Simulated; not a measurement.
# Sc2Ge2Au2, r2SCAN: a self-consistent calculation at fixed positions

Program: an electronic-structure code (development build), plane waves with its own PAW datasets. The cell matches entry 1510169 of the Crystallography Open Database, at 0.993 times its volume per atom.

## Input

Lengths are in Å, energies in eV and positions fractional. Keys for the starting density, mixing and convergence are left out.

```yaml
crystal:
  lattice:
    - [2.149176, 3.722482, 0.0]
    - [-2.149176, 3.722482, 0.0]
    - [0.0, 0.0, 6.830152]
  atoms:
    - { symbol: Sc, position: [0.0, 0.0, 0.0012] }
    - { symbol: Sc, position: [0.0, 0.0, 0.5012] }
    - { symbol: Ge, position: [0.3333, 0.3334, 0.298] }
    - { symbol: Ge, position: [0.6666, 0.6667, 0.798] }
    - { symbol: Au, position: [0.3333, 0.3334, 0.7] }
    - { symbol: Au, position: [0.6666, 0.6667, 0.2] }
kpoints:
  mp_grid: { grid: [5, 5, 3], shift: [0.0, 0.0, 0.5] }
magnetization:
  spin_polarized: false
scf:
  occupations: { method: fermi_dirac }
  lower_state_search: "off"
hamiltonian:
  pseudopotentials: { kind: paw }
  xc: r2scan
basis:
  ecutwfc: 500
```

## Result

- Free energy: -39218.7645 eV per cell, -6536.4607 eV per atom (its zero depends on the PAW datasets)
- Energy extrapolated to zero smearing: -39218.7450 eV per cell
- Valence electrons: 88
- k-points at the start of the run: 24
- Spin: not polarised

Electrons near each atom are the smooth valence density's integral over a sphere (radii in Å: Sc 1.40, Ge 1.40, Au 1.40). The spheres may overlap, only waves up to 11 Å⁻¹ are summed, and the values aren't ionic charges.

| Atom | Electrons |
|---|---|
| Sc 1 | 9.51 |
| Sc 2 | 9.51 |
| Ge 3 | 13.19 |
| Ge 4 | 13.19 |
| Au 5 | 18.16 |
| Au 6 | 18.16 |

Long-wave Fourier components of the smooth valence density, as its integral over the cell times exp(-iG·r), in electrons:

| h k l | d, Å | Re | Im |
|---|---|---|---|
| 0 1 0 | 3.723 | -9.83 | 0.01 |
| 1 0 0 | 3.723 | -9.83 | -0.01 |
| 1 1 0 | 3.723 | -9.81 | 0.00 |
| 0 0 2 | 3.415 | -24.2 | -3.69 |
| 0 1 1 | 3.269 | 3.94 | 12.0 |
| 0 1 -1 | 3.269 | -3.93 | 12.0 |
| 1 0 1 | 3.269 | 3.93 | 12.0 |
| 1 0 -1 | 3.269 | -3.94 | 12.0 |
| 1 1 1 | 3.269 | -3.93 | -12.0 |
| 1 1 -1 | 3.269 | 3.93 | -12.0 |
| 0 1 2 | 2.517 | 25.6 | 0.61 |
| 0 1 -2 | 2.517 | 25.6 | -0.62 |
| 1 0 2 | 2.517 | 25.6 | 0.62 |
| 1 0 -2 | 2.517 | 25.6 | -0.61 |

This state isn't known to be the ground state.
